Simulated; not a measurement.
# B2YIr3, r2SCAN with spin-orbit coupling: a self-consistent calculation at fixed positions

Program: an electronic-structure code (development build), plane waves with its own PAW datasets. The cell is strained, with displaced atoms. It was generated, and needn't be a real material.

## Input

Lengths are in Å, energies in eV and positions fractional. Keys for the starting density, mixing and convergence are left out.

```yaml
crystal:
  lattice:
    - [2.772215, 4.718473, -0.002598]
    - [2.748601, -4.704824, -0.016778]
    - [0.03194, -0.004624, -3.097095]
  atoms:
    - { symbol: B, position: [0.318325, 0.670521, 0.016554] }
    - { symbol: B, position: [0.66831, 0.325176, 0.991264] }
    - { symbol: "Y", position: [0.0197, 0.022276, 0.010246] }
    - { symbol: Ir, position: [0.491126, 0.990205, 0.533683], spin: 1, spin_axis: [0.01031, -0.00149, -0.99995] }
    - { symbol: Ir, position: [0.999714, 0.493907, 0.493915], spin: -1, spin_axis: [0.01031, -0.00149, -0.99995] }
    - { symbol: Ir, position: [0.479965, 0.480989, 0.490958], spin: 1, spin_axis: [0.01031, -0.00149, -0.99995] }
kpoints:
  mp_grid: { grid: [4, 4, 6], shift: [0.0, 0.5, 0.0] }
magnetization:
  noncollinear: true
  spin_orbit: true
scf:
  occupations: { method: fermi_dirac }
hamiltonian:
  pseudopotentials: { kind: paw_fr }
  xc: r2scan
basis:
  ecutwfc: 500
```

## Result

- Free energy: -39944.0824 eV per cell, -6657.3471 eV per atom (its zero depends on the PAW datasets)
- Energy extrapolated to zero smearing: -39944.0454 eV per cell
- Valence electrons: 68
- k-points at the start of the run: 96
- Spin: spinor wavefunctions, with every site's spin moment under 0.01 μB

Electrons near each atom are the smooth valence density's integral over a sphere (radii in Å: B 1.15, Y 1.40, Ir 1.40). The spheres may overlap, only waves up to 11 Å⁻¹ are summed, and the values aren't ionic charges.

| Atom | Electrons |
|---|---|
| B 1 | 3.25 |
| B 2 | 3.14 |
| Y 3 | 8.93 |
| Ir 4 | 16.40 |
| Ir 5 | 16.41 |
| Ir 6 | 16.32 |

Long-wave Fourier components of the smooth valence density, as the integral over the cell of the density times exp(-iG·r), in electrons:

| h k l | d, Å | Re | Im |
|---|---|---|---|
| 1 0 0 | 4.774 | -7.67 | -3.53 |
| 0 1 0 | 4.753 | -7.79 | -2.44 |
| 1 -1 0 | 4.712 | -8.21 | 0.72 |
| 0 0 1 | 3.097 | -22.3 | 0.77 |
| 1 1 0 | 2.760 | -2.71 | -0.37 |
| 2 -1 0 | 2.736 | -2.27 | -0.78 |
| 1 -2 0 | 2.724 | -2.32 | 1.76 |
| 0 1 1 | 2.611 | 11.9 | 2.62 |
| 1 0 1 | 2.611 | 11.5 | -0.98 |
| 1 -1 -1 | 2.592 | 11.2 | 1.84 |
| 1 0 -1 | 2.586 | 11.6 | 2.85 |
| 1 -1 1 | 2.584 | 11.5 | -2.58 |
| 0 1 -1 | 2.579 | 11.9 | -2.14 |
| 2 0 0 | 2.387 | 25.0 | 1.72 |

This state isn't known to be the ground state.
